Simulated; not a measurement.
# La3Ga4C4, PBE: a self-consistent calculation at fixed positions

Program: an electronic-structure code (development build), plane waves with its own PAW datasets. The cell is a known structure type with other elements put in, at an estimated volume. It was generated, and needn't be a real material.

## Input

Lengths are in Å, energies in eV and positions fractional. Keys for the starting density, mixing and convergence are left out.

```yaml
crystal:
  lattice:
    - [-3.622772, 3.622772, 3.622772]
    - [3.622772, -3.622772, 3.622772]
    - [3.622772, 3.622772, -3.622772]
  atoms:
    - { symbol: La, position: [0.0, 0.5, 0.5] }
    - { symbol: La, position: [0.5, 0.0, 0.5] }
    - { symbol: La, position: [0.5, 0.5, 0.0] }
    - { symbol: Ga, position: [0.58, 0.58, 0.58] }
    - { symbol: Ga, position: [0.42, 0.0, 0.0] }
    - { symbol: Ga, position: [0.0, 0.0, 0.42] }
    - { symbol: Ga, position: [0.0, 0.42, 0.0] }
    - { symbol: C, position: [0.24, 0.24, 0.24] }
    - { symbol: C, position: [0.76, 0.0, 0.0] }
    - { symbol: C, position: [0.0, 0.0, 0.76] }
    - { symbol: C, position: [0.0, 0.76, 0.0] }
kpoints:
  mp_grid: { grid: [4, 4, 4], shift: [0.0, 0.0, 0.0] }
magnetization:
  spin_polarized: false
scf:
  occupations: { method: fermi_dirac, width: 0.0856 }
  lower_state_search: "off"
hamiltonian:
  pseudopotentials: { kind: paw }
  xc: pbe
basis:
  ecutwfc: 420
```

## Result

- Free energy: -34874.6571 eV per cell, -3170.4234 eV per atom (its zero depends on the PAW datasets)
- Energy extrapolated to zero smearing: -34874.5149 eV per cell
- Valence electrons: 101
- k-points at the start of the run: 8
- Spin: not polarised

Electrons near each atom are the smooth valence density's integral over a sphere (radii in Å: La 1.40, Ga 1.40, C 1.06). The spheres may overlap, only waves up to 11 Å⁻¹ are summed, and the values aren't ionic charges.

| Atom | Electrons |
|---|---|
| La 1 | 8.28 |
| La 2 | 8.28 |
| La 3 | 8.28 |
| Ga 4 | 12.13 |
| Ga 5 | 12.13 |
| Ga 6 | 12.13 |
| Ga 7 | 12.13 |
| C 8 | 3.30 |
| C 9 | 3.30 |
| C 10 | 3.30 |
| C 11 | 3.30 |

Long-wave Fourier components of the smooth valence density, as its integral over the cell times exp(-iG·r), in electrons:

| h k l | d, Å | Re | Im |
|---|---|---|---|
| 0 0 1 | 5.123 | 2.39 | 0.00 |
| 0 1 0 | 5.123 | 2.39 | 0.00 |
| 0 1 -1 | 5.123 | 2.39 | 0.00 |
| 1 0 0 | 5.123 | 2.39 | 0.00 |
| 1 0 -1 | 5.123 | 2.39 | 0.00 |
| 1 -1 0 | 5.123 | 2.39 | 0.00 |
| 1 1 -1 | 3.623 | -18.4 | 0.00 |
| 1 -1 1 | 3.623 | -18.4 | 0.00 |
| 1 -1 -1 | 3.623 | -18.4 | 0.00 |
| 0 1 1 | 2.958 | -5.64 | -12.0 |
| 0 1 -2 | 2.958 | -5.64 | -12.0 |
| 0 2 -1 | 2.958 | -5.64 | 12.0 |
| 1 0 1 | 2.958 | -5.64 | -12.0 |
| 1 0 -2 | 2.958 | -5.64 | -12.0 |

This state isn't known to be the ground state.
